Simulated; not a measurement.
# Mg8Dy4, r2SCAN: a self-consistent calculation at fixed positions

Program: an electronic-structure code (development build), plane waves with its own PAW datasets. The cell is a known structure type with other elements put in, at an estimated volume. It was generated, and needn't be a real material.

## Input

Lengths are in Å, energies in eV and positions fractional. Keys for the starting density, mixing and convergence are left out.

```yaml
crystal:
  lattice:
    - [3.067145, 5.31245, 0.0]
    - [-3.067145, 5.31245, 0.0]
    - [0.0, 0.0, 9.912797]
  atoms:
    - { symbol: Mg, position: [0.8326, 0.8326, 0.25] }
    - { symbol: Mg, position: [0.1674, 0.6652, 0.75] }
    - { symbol: Mg, position: [0.3348, 0.8326, 0.25] }
    - { symbol: Mg, position: [0.1674, 0.1674, 0.75] }
    - { symbol: Mg, position: [0.8326, 0.3348, 0.25] }
    - { symbol: Mg, position: [0.6652, 0.1674, 0.75] }
    - { symbol: Dy, position: [0.3333, 0.3334, 0.06016] }
    - { symbol: Dy, position: [0.6666, 0.6667, 0.56016] }
    - { symbol: Dy, position: [0.3333, 0.3334, 0.43984] }
    - { symbol: Dy, position: [0.6667, 0.6667, 0.93984] }
    - { symbol: Mg, position: [0.0, 0.0, 0.0] }
    - { symbol: Mg, position: [0.0, 0.0, 0.5] }
kpoints:
  mp_grid: { grid: [4, 4, 2], shift: [0.0, 0.0, 0.0] }
magnetization:
  spin_polarized: false
scf:
  occupations: { method: fermi_dirac, width: 0.0185 }
  lower_state_search: standard
hamiltonian:
  pseudopotentials: { kind: paw }
  xc: r2scan
basis:
  ecutwfc: 500
```

## Result

- Free energy: -57865.6016 eV per cell, -4822.1335 eV per atom (its zero depends on the PAW datasets)
- Energy extrapolated to zero smearing: -57865.5356 eV per cell
- Valence electrons: 160
- k-points at the start of the run: 14
- Spin: not polarised

Electrons near each atom are the smooth valence density's integral over a sphere (radii in Å: Mg 1.40, Dy 1.40). The spheres may overlap, only waves up to 11 Å⁻¹ are summed, and the values aren't ionic charges.

| Atom | Electrons |
|---|---|
| Mg 1 | 8.91 |
| Mg 2 | 8.91 |
| Mg 3 | 8.91 |
| Mg 4 | 8.91 |
| Mg 5 | 8.91 |
| Mg 6 | 8.91 |
| Dy 7 | 17.75 |
| Dy 8 | 17.75 |
| Dy 9 | 17.75 |
| Dy 10 | 17.75 |
| Mg 11 | 8.93 |
| Mg 12 | 8.93 |

Long-wave Fourier components of the smooth valence density, as its integral over the cell times exp(-iG·r), in electrons:

| h k l | d, Å | Re | Im |
|---|---|---|---|
| 0 1 0 | 5.312 | -7.62 | 0.01 |
| 1 0 0 | 5.312 | -7.61 | -0.01 |
| 1 1 0 | 5.312 | -7.61 | 0.01 |
| 0 0 2 | 4.956 | 13.4 | 0.00 |
| 0 1 1 | 4.682 | -5.70 | 0.01 |
| 0 1 -1 | 4.682 | 5.70 | -0.01 |
| 1 0 1 | 4.682 | -5.69 | 0.00 |
| 1 0 -1 | 4.682 | 5.71 | 0.01 |
| 1 1 1 | 4.682 | 5.69 | 0.00 |
| 1 1 -1 | 4.682 | -5.71 | 0.01 |
| 0 1 2 | 3.624 | -12.6 | 0.01 |
| 0 1 -2 | 3.624 | -12.6 | 0.01 |
| 1 0 2 | 3.624 | -12.6 | 0.00 |
| 1 0 -2 | 3.624 | -12.6 | -0.01 |

This state isn't known to be the ground state.
